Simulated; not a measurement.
# Cs2O2Hg, a composed functional: a self-consistent calculation at fixed positions

Program: an electronic-structure code (development build), plane waves with its own PAW datasets. The cell is a known structure type with other elements put in, at an estimated volume. It was generated, and needn't be a real material.

## Input

Lengths are in Å, energies in eV and positions fractional. Keys for the starting density, mixing and convergence are left out.

```yaml
crystal:
  lattice:
    - [0.0, 4.06875, 0.0]
    - [4.06875, 0.0, 0.0]
    - [2.034375, 2.034375, -7.927685]
  atoms:
    - { symbol: Cs, position: [0.325, 0.325, 0.35] }
    - { symbol: Cs, position: [0.675, 0.675, 0.65] }
    - { symbol: O, position: [0.148, 0.148, 0.704] }
    - { symbol: O, position: [0.852, 0.852, 0.296] }
    - { symbol: Hg, position: [0.0, 0.0, 0.0] }
kpoints:
  mp_grid: { grid: [5, 5, 3], shift: [0.0, 0.0, 0.5] }
magnetization:
  spin_polarized: false
scf:
  occupations: { method: fermi_dirac }
  lower_state_search: "off"
hamiltonian:
  pseudopotentials: { kind: paw }
  xc: { exchange: { slater: 0.8, rpw86: 0.2 }, correlation: pbesol }
basis:
  ecutwfc: 420
```

## Result

- Free energy: -25661.4546 eV per cell, -5132.2909 eV per atom (its zero depends on the PAW datasets)
- Energy extrapolated to zero smearing: -25661.4421 eV per cell
- Valence electrons: 50
- k-points at the start of the run: 24
- Spin: not polarised

Electrons near each atom are the smooth valence density's integral over a sphere (radii in Å: Cs 1.40, O 0.95, Hg 1.40). The spheres may overlap, only waves up to 11 Å⁻¹ are summed, and the values aren't ionic charges.

| Atom | Electrons |
|---|---|
| Cs 1 | 6.70 |
| Cs 2 | 6.70 |
| O 3 | 5.40 |
| O 4 | 5.40 |
| Hg 5 | 18.38 |

Long-wave Fourier components of the smooth valence density, as its integral over the cell times exp(-iG·r), in electrons:

| h k l | d, Å | Re | Im |
|---|---|---|---|
| 0 0 1 | 7.928 | 6.22 | 0.00 |
| 0 0 2 | 3.964 | 3.14 | 0.00 |
| 0 1 0 | 3.941 | 17.0 | 0.00 |
| 0 1 1 | 3.941 | 17.0 | 0.00 |
| 1 0 0 | 3.941 | 17.0 | 0.00 |
| 1 0 1 | 3.941 | 17.0 | 0.00 |
| 0 1 2 | 3.224 | 11.2 | 0.00 |
| 0 1 -1 | 3.224 | 11.2 | 0.00 |
| 1 0 2 | 3.224 | 11.2 | 0.00 |
| 1 0 -1 | 3.224 | 11.2 | 0.00 |
| 1 1 1 | 2.877 | 26.0 | 0.00 |
| 1 -1 0 | 2.877 | 26.0 | 0.00 |
| 1 1 0 | 2.704 | 6.26 | 0.00 |
| 1 1 2 | 2.704 | 6.26 | 0.00 |

This state isn't known to be the ground state.
